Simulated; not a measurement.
# OK2, r2SCAN: a self-consistent calculation at fixed positions

Program: an electronic-structure code (development build), plane waves with its own PAW datasets. The cell matches entry 1010878 of the Crystallography Open Database, at 1.009 times its volume per atom.

## Input

Lengths are in Å, energies in eV and positions fractional. Keys for the starting density, mixing and convergence are left out.

```yaml
crystal:
  lattice:
    - [0.0, 3.227196, 3.227196]
    - [3.227196, 0.0, 3.227196]
    - [3.227196, 3.227196, 0.0]
  atoms:
    - { symbol: O, position: [0.0, 0.0, 0.0] }
    - { symbol: K, position: [0.25, 0.25, 0.25] }
    - { symbol: K, position: [0.75, 0.75, 0.75] }
kpoints:
  mp_grid: { grid: [5, 5, 5], shift: [0.0, 0.0, 0.0] }
magnetization:
  spin_polarized: false
scf:
  occupations: { method: fermi_dirac }
  lower_state_search: "off"
hamiltonian:
  pseudopotentials: { kind: paw }
  xc: r2scan
basis:
  ecutwfc: 500
```

## Result

- Free energy: -3654.4294 eV per cell, -1218.1431 eV per atom (its zero depends on the PAW datasets)
- Energy extrapolated to zero smearing: -3654.4294 eV per cell
- Valence electrons: 24
- k-points at the start of the run: 10
- Spin: not polarised

Electrons near each atom are the smooth valence density's integral over a sphere (radii in Å: O 0.95, K 1.40). The spheres may overlap, only waves up to 11 Å⁻¹ are summed, and the values aren't ionic charges.

| Atom | Electrons |
|---|---|
| O 1 | 5.55 |
| K 2 | 7.89 |
| K 3 | 7.89 |

Long-wave Fourier components of the smooth valence density, as its integral over the cell times exp(-iG·r), in electrons:

| h k l | d, Å | Re | Im |
|---|---|---|---|
| 0 0 1 | 3.726 | 5.39 | 0.00 |
| 0 1 0 | 3.726 | 5.39 | 0.00 |
| 1 0 0 | 3.726 | 5.39 | 0.00 |
| 1 1 1 | 3.726 | 5.39 | 0.00 |
| 0 1 1 | 3.227 | -5.92 | 0.00 |
| 1 0 1 | 3.227 | -5.92 | 0.00 |
| 1 1 0 | 3.227 | -5.92 | 0.00 |
| 0 1 -1 | 2.282 | 10.8 | 0.00 |
| 1 0 -1 | 2.282 | 10.8 | 0.00 |
| 1 1 2 | 2.282 | 10.8 | 0.00 |
| 1 2 1 | 2.282 | 10.8 | 0.00 |
| 1 -1 0 | 2.282 | 10.8 | 0.00 |
| 2 1 1 | 2.282 | 10.8 | 0.00 |
| 0 1 2 | 1.946 | 2.79 | 0.00 |

This state isn't known to be the ground state.
